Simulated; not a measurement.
# Ge7O16, PBE +U: a self-consistent calculation at fixed positions

Program: an electronic-structure code (development build), plane waves with its own PAW datasets. The cell is a crystal's, with a point defect. It was generated, and needn't be a real material.

## Input

Lengths are in Å, energies in eV and positions fractional. Keys for the starting density, mixing and convergence are left out.

```yaml
crystal:
  lattice:
    - [4.38805527, 4.38805527, 0.0]
    - [-4.38805527, 4.38805527, 0.0]
    - [0.0, 0.0, 5.79223295]
  atoms:
    - { symbol: Ge, position: [0.0, 0.990271334, 0.48787671] }
    - { symbol: Ge, position: [0.5, 0.5, 0.0] }
    - { symbol: Ge, position: [0.5, 0.5, 0.5] }
    - { symbol: Ge, position: [0.5, 0.0, 0.25] }
    - { symbol: Ge, position: [0.5, 0.0, 0.75] }
    - { symbol: Ge, position: [0.0, 0.5, 0.25] }
    - { symbol: Ge, position: [0.0, 0.514922224, 0.750144006] }
    - { symbol: O, position: [0.307549234, 0.0, 0.0] }
    - { symbol: O, position: [0.304, 0.0, 0.5] }
    - { symbol: O, position: [0.804, 0.5, 0.0] }
    - { symbol: O, position: [0.804, 0.5, 0.5] }
    - { symbol: O, position: [0.692450766, 0.0, 0.0] }
    - { symbol: O, position: [0.696, 0.0, 0.5] }
    - { symbol: O, position: [0.196, 0.5, 0.0] }
    - { symbol: O, position: [0.196, 0.5, 0.5] }
    - { symbol: O, position: [0.5, 0.696, 0.25] }
    - { symbol: O, position: [0.5, 0.696, 0.75] }
    - { symbol: O, position: [0.0, 0.198282771, 0.252911697] }
    - { symbol: O, position: [0.0, 0.198282771, 0.747088303], spin: 1.0 }
    - { symbol: O, position: [0.5, 0.304, 0.25] }
    - { symbol: O, position: [0.5, 0.304, 0.75] }
    - { symbol: O, position: [0.0, 0.801717229, 0.252911697] }
    - { symbol: O, position: [0.0, 0.801717229, 0.747088303] }
kpoints:
  mp_grid: { grid: [3, 3, 3], shift: [0.0, 0.0, 0.5] }
magnetization:
  spin_polarized: true
scf:
  occupations: { method: fermi_dirac }
hamiltonian:
  pseudopotentials: { kind: paw }
  xc: pbe
  hubbard:
    projectors: all-electron-ortho-atomic
    sites: [{ species: O, l: p, u_eff: 5.09 }]
basis:
  ecutwfc: 420
total_charge: -3
```

## Result

- Free energy: -39073.3922 eV per cell, -1698.8431 eV per atom (its zero depends on the PAW datasets)
- Energy extrapolated to zero smearing: -39073.3809 eV per cell
- Valence electrons: 197
- k-points at the start of the run: 10
- Spin: collinear
- Total spin moment of the cell: about 1.0 μB

Electrons near each atom are the smooth valence density's integral over a sphere (radii in Å: Ge 1.40, O 0.95). The spheres may overlap, only waves up to 11 Å⁻¹ are summed, and the values aren't ionic charges. The spin moments are the program's own, from other spheres that don't overlap.

| Atom | Electrons | Spin moment, μB |
|---|---|---|
| Ge 1 | 14.53 | -0.01 |
| Ge 2 | 14.46 | 0.00 |
| Ge 3 | 14.51 | 0.00 |
| Ge 4 | 14.57 | 0.00 |
| Ge 5 | 14.56 | 0.00 |
| Ge 6 | 14.56 | 0.00 |
| Ge 7 | 14.59 | 0.00 |
| O 8 | 5.81 | 0.06 |
| O 9 | 5.93 | 0.00 |
| O 10 | 5.92 | 0.00 |
| O 11 | 5.93 | 0.01 |
| O 12 | 5.81 | 0.06 |
| O 13 | 5.93 | 0.00 |
| O 14 | 5.92 | 0.00 |
| O 15 | 5.93 | 0.01 |
| O 16 | 5.93 | 0.00 |
| O 17 | 5.93 | 0.00 |
| O 18 | 5.80 | 0.08 |
| O 19 | 5.56 | 0.69 |
| O 20 | 5.93 | 0.00 |
| O 21 | 5.93 | 0.00 |
| O 22 | 5.86 | 0.01 |
| O 23 | 5.86 | 0.01 |

Long-wave Fourier components of the smooth valence density, as its integral over the cell times exp(-iG·r), in electrons:

| h k l | d, Å | Re | Im |
|---|---|---|---|
| 0 1 0 | 6.206 | -12.2 | 2.08 |
| 1 0 0 | 6.206 | -12.2 | 0.00 |
| 0 0 1 | 5.792 | -12.1 | -1.08 |
| 1 1 0 | 4.388 | -11.6 | 1.98 |
| 1 -1 0 | 4.388 | -11.6 | -1.98 |
| 0 1 1 | 4.234 | -11.9 | -1.51 |
| 0 1 -1 | 4.234 | -9.57 | 0.19 |
| 1 0 1 | 4.234 | -11.6 | -1.05 |
| 1 0 -1 | 4.234 | -11.6 | 1.05 |
| 1 1 1 | 3.498 | -11.5 | -1.41 |
| 1 1 -1 | 3.498 | -9.37 | 0.18 |
| 1 -1 1 | 3.498 | -9.37 | -0.18 |
| 1 -1 -1 | 3.498 | -11.5 | 1.41 |
| 0 2 0 | 3.103 | 74.6 | -0.45 |

This state isn't known to be the ground state.
